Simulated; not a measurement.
# F4Mn2, a composed functional: a self-consistent calculation at fixed positions

Program: an electronic-structure code (development build), plane waves with its own PAW datasets. The cell is strained, with displaced atoms. It was generated, and needn't be a real material.

## Input

Lengths are in Å, energies in eV and positions fractional. Keys for the starting density, mixing and convergence are left out.

```yaml
crystal:
  lattice:
    - [4.895321, 0.0047, -0.084901]
    - [0.0047, 4.940646, 0.037727]
    - [-0.057832, 0.025699, 3.293531]
  atoms:
    - { symbol: F, position: [0.32142, 0.301525, 0.931752] }
    - { symbol: F, position: [0.193119, 0.784061, 0.527015] }
    - { symbol: F, position: [0.696156, 0.67886, 0.011543] }
    - { symbol: F, position: [0.794863, 0.159452, 0.529546] }
    - { symbol: Mn, position: [0.983696, 0.967114, 0.97713] }
    - { symbol: Mn, position: [0.477482, 0.492937, 0.466319] }
kpoints:
  mp_grid: { grid: [2, 2, 4], shift: [0, 0, 0] }
magnetization:
  spin_polarized: false
scf:
  occupations: { method: fermi_dirac, width: 0.0743 }
hamiltonian:
  pseudopotentials: { kind: paw }
  xc:
    exchange: pbe
    correlation: pbe
    exx: { coeff: 0.124, omega: 0.281 }
basis:
  ecutwfc: 420
```

## Result

The hybrid ran on the mesh above. Its free energy and density were then corrected to a 4×4×6 mesh, by adding the change that a PBE run showed between the two meshes.

- Free energy: -11025.8820 eV per cell, -1837.6470 eV per atom (its zero depends on the PAW datasets)
- Valence electrons: 58
- k-points at the start of the run: 12
- Spin: not polarised

Electrons near each atom are the smooth valence density's integral over a sphere (radii in Å: F 0.96, Mn 1.40). The spheres may overlap, only waves up to 11 Å⁻¹ are summed, and the values aren't ionic charges.

| Atom | Electrons |
|---|---|
| F 1 | 6.71 |
| F 2 | 6.72 |
| F 3 | 6.71 |
| F 4 | 6.71 |
| Mn 5 | 14.27 |
| Mn 6 | 14.29 |

Long-wave Fourier components of the smooth valence density, as its integral over the cell times exp(-iG·r), in electrons:

| h k l | d, Å | Re | Im |
|---|---|---|---|
| 0 1 0 | 4.940 | -0.24 | 2.59 |
| 1 0 0 | 4.893 | -0.83 | -0.05 |
| 1 1 0 | 3.481 | 24.6 | 7.93 |
| 1 -1 0 | 3.472 | 24.9 | -0.17 |
| 0 0 1 | 3.292 | -0.24 | 3.30 |
| 1 0 -1 | 2.776 | 10.4 | -0.33 |
| 0 1 1 | 2.759 | 13.4 | 5.54 |
| 0 1 -1 | 2.720 | 9.39 | -1.70 |
| 1 0 1 | 2.688 | 13.6 | 6.00 |
| 0 2 0 | 2.470 | 4.17 | 1.26 |
| 2 0 0 | 2.446 | 3.19 | 4.59 |
| 1 -1 -1 | 2.433 | 15.8 | -3.58 |
| 1 1 -1 | 2.408 | -13.6 | -1.05 |
| 1 1 1 | 2.375 | -17.4 | -1.30 |

This state isn't known to be the ground state.
